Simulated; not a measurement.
# Se2TmCs, PBE with spin-orbit coupling: a self-consistent calculation at fixed positions

Program: an electronic-structure code (development build), plane waves with its own PAW datasets. The cell is a known structure type with other elements put in, at an estimated volume. It was generated, and needn't be a real material.

## Input

Lengths are in Å, energies in eV and positions fractional. Keys for the starting density, mixing and convergence are left out.

```yaml
crystal:
  lattice:
    - [4.1511916, 0.0, 0.0]
    - [-2.0755963, 3.59504257, 0.0]
    - [0.0, -2.39669206, 7.91286946]
  atoms:
    - { symbol: Se, position: [0.23179, 0.46358, 0.69537] }
    - { symbol: Se, position: [0.76821, 0.53642, 0.30463] }
    - { symbol: Tm, position: [0.5, 0.0, 0.5], spin: 2, spin_axis: [0.0, -0.28988, 0.95706] }
    - { symbol: Cs, position: [0.0, 0.0, 0.0] }
kpoints:
  mp_grid: { grid: [5, 5, 3], shift: [0.0, 0.0, 0.0] }
magnetization:
  noncollinear: true
  spin_orbit: true
scf:
  occupations: { method: cold, width: 0.0593 }
hamiltonian:
  pseudopotentials: { kind: paw_fr }
  xc: pbe
basis:
  ecutwfc: 420
```

## Result

- Free energy: -29546.3447 eV per cell, -7386.5862 eV per atom (its zero depends on the PAW datasets)
- Energy extrapolated to zero smearing: -29546.3438 eV per cell
- Valence electrons: 64
- k-points at the start of the run: 24
- Spin: spinor wavefunctions
- Total spin moment of the cell: about (0.0, -0.3, 1.2) μB

Electrons near each atom are the smooth valence density's integral over a sphere (radii in Å: Se 1.40, Tm 1.40, Cs 1.40). The spheres may overlap, only waves up to 11 Å⁻¹ are summed, and the values aren't ionic charges. The spin moments are the program's own, under a smooth weight round each atom that overlaps its neighbours', so an atom can show some of a neighbour's spin and they needn't add up to the total.

| Atom | Electrons | Spin moment (x, y, z), μB |
|---|---|---|
| Se 1 | 15.13 | 0.00, -0.01, 0.04 |
| Se 2 | 15.13 | 0.00, -0.01, 0.04 |
| Tm 3 | 20.76 | 0.00, -0.28, 1.02 |
| Cs 4 | 6.71 | 0.00, 0.00, 0.00 |

Long-wave Fourier components of the smooth valence density, as the integral over the cell of the density times exp(-iG·r), in electrons:

| h k l | d, Å | Re | Im |
|---|---|---|---|
| 0 0 1 | 7.913 | -24.1 | 0.00 |
| 0 0 2 | 3.956 | 2.74 | 0.00 |
| 0 1 -1 | 3.554 | -10.2 | 0.00 |
| 1 -1 0 | 3.554 | -10.2 | 0.00 |
| 1 0 0 | 3.554 | -10.2 | 0.00 |
| 0 1 0 | 3.441 | -2.52 | 0.00 |
| 1 0 -1 | 3.441 | -2.52 | 0.00 |
| 1 -1 1 | 3.441 | -2.52 | 0.00 |
| 0 1 -2 | 3.075 | 39.0 | 0.00 |
| 1 0 1 | 3.075 | 39.0 | 0.00 |
| 1 -1 -1 | 3.075 | 39.0 | 0.00 |
| 0 1 1 | 2.866 | -1.06 | 0.00 |
| 1 0 -2 | 2.866 | -1.07 | 0.00 |
| 1 -1 2 | 2.866 | -1.07 | 0.00 |

This state isn't known to be the ground state. An open f shell has many self-consistent states, and a run often ends in a higher one.
